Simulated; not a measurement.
# Si2Ho, a composed functional +U: a self-consistent calculation at fixed positions

Program: an electronic-structure code (development build), plane waves with its own PAW datasets. The cell is a known structure type with other elements put in, then strained and with its atoms displaced. It was generated, and needn't be a real material.

## Input

Lengths are in Å, energies in eV and positions fractional. Keys for the starting density, mixing and convergence are left out.

```yaml
crystal:
  lattice:
    - [3.897314, 0.00561, 0.007057]
    - [-1.943798, 3.212377, 0.003979]
    - [0.008201, 0.010074, 4.518053]
  atoms:
    - { symbol: Si, position: [0.30295, 0.571161, 0.484743] }
    - { symbol: Si, position: [0.673278, 0.380869, 0.488422] }
    - { symbol: Ho, position: [0.029119, 0.021015, 0.991408] }
kpoints:
  mp_grid: { grid: [5, 6, 4], shift: [0.5, 0.5, 0.0] }
magnetization:
  spin_polarized: false
scf:
  occupations: { method: fermi_dirac }
hamiltonian:
  pseudopotentials: { kind: paw }
  xc:
    exchange: { pbe: { weight: 1.0, kappa: 0.656, mu: 0.1914 } }
    correlation: pbe
  hubbard:
    projectors: all-electron-ortho-atomic
    sites: [{ species: Ho, l: f, u_eff: 6.4 }]
basis:
  ecutwfc: 420
```

## Result

- Free energy: -12534.8724 eV per cell, -4178.2908 eV per atom (its zero depends on the PAW datasets)
- Energy extrapolated to zero smearing: -12534.8148 eV per cell
- Valence electrons: 29
- k-points at the start of the run: 60
- Spin: not polarised

Electrons near each atom are the smooth valence density's integral over a sphere (radii in Å: Si 1.40, Ho 1.40). The spheres may overlap, only waves up to 11 Å⁻¹ are summed, and the values aren't ionic charges.

| Atom | Electrons |
|---|---|
| Si 1 | 4.02 |
| Si 2 | 4.00 |
| Ho 3 | 18.97 |

Eigenvalues of the Hubbard occupation matrices (for one spin):

- Ho 3 4f: 0.01 0.29 1.00 1.00 1.00 1.00 1.00

Long-wave Fourier components of the smooth valence density, as its integral over the cell times exp(-iG·r), in electrons:

| h k l | d, Å | Re | Im |
|---|---|---|---|
| 0 0 1 | 4.518 | 12.1 | 0.51 |
| 1 0 0 | 3.337 | 13.1 | -2.74 |
| 1 -1 0 | 3.329 | 14.0 | -0.70 |
| 0 1 0 | 3.215 | 11.8 | -2.22 |
| 1 0 1 | 2.691 | 13.0 | -1.51 |
| 1 -1 1 | 2.681 | 12.7 | 0.04 |
| 1 -1 -1 | 2.679 | 12.6 | -1.34 |
| 1 0 -1 | 2.677 | 12.7 | -2.92 |
| 0 1 1 | 2.625 | 13.4 | -0.67 |
| 0 1 -1 | 2.614 | 13.2 | -2.18 |
| 0 0 2 | 2.259 | 11.2 | 1.25 |
| 2 -1 0 | 1.949 | 8.66 | -2.11 |
| 1 1 0 | 1.881 | 8.12 | -2.70 |
| 1 -2 0 | 1.876 | 8.45 | 0.73 |

This state isn't known to be the ground state.
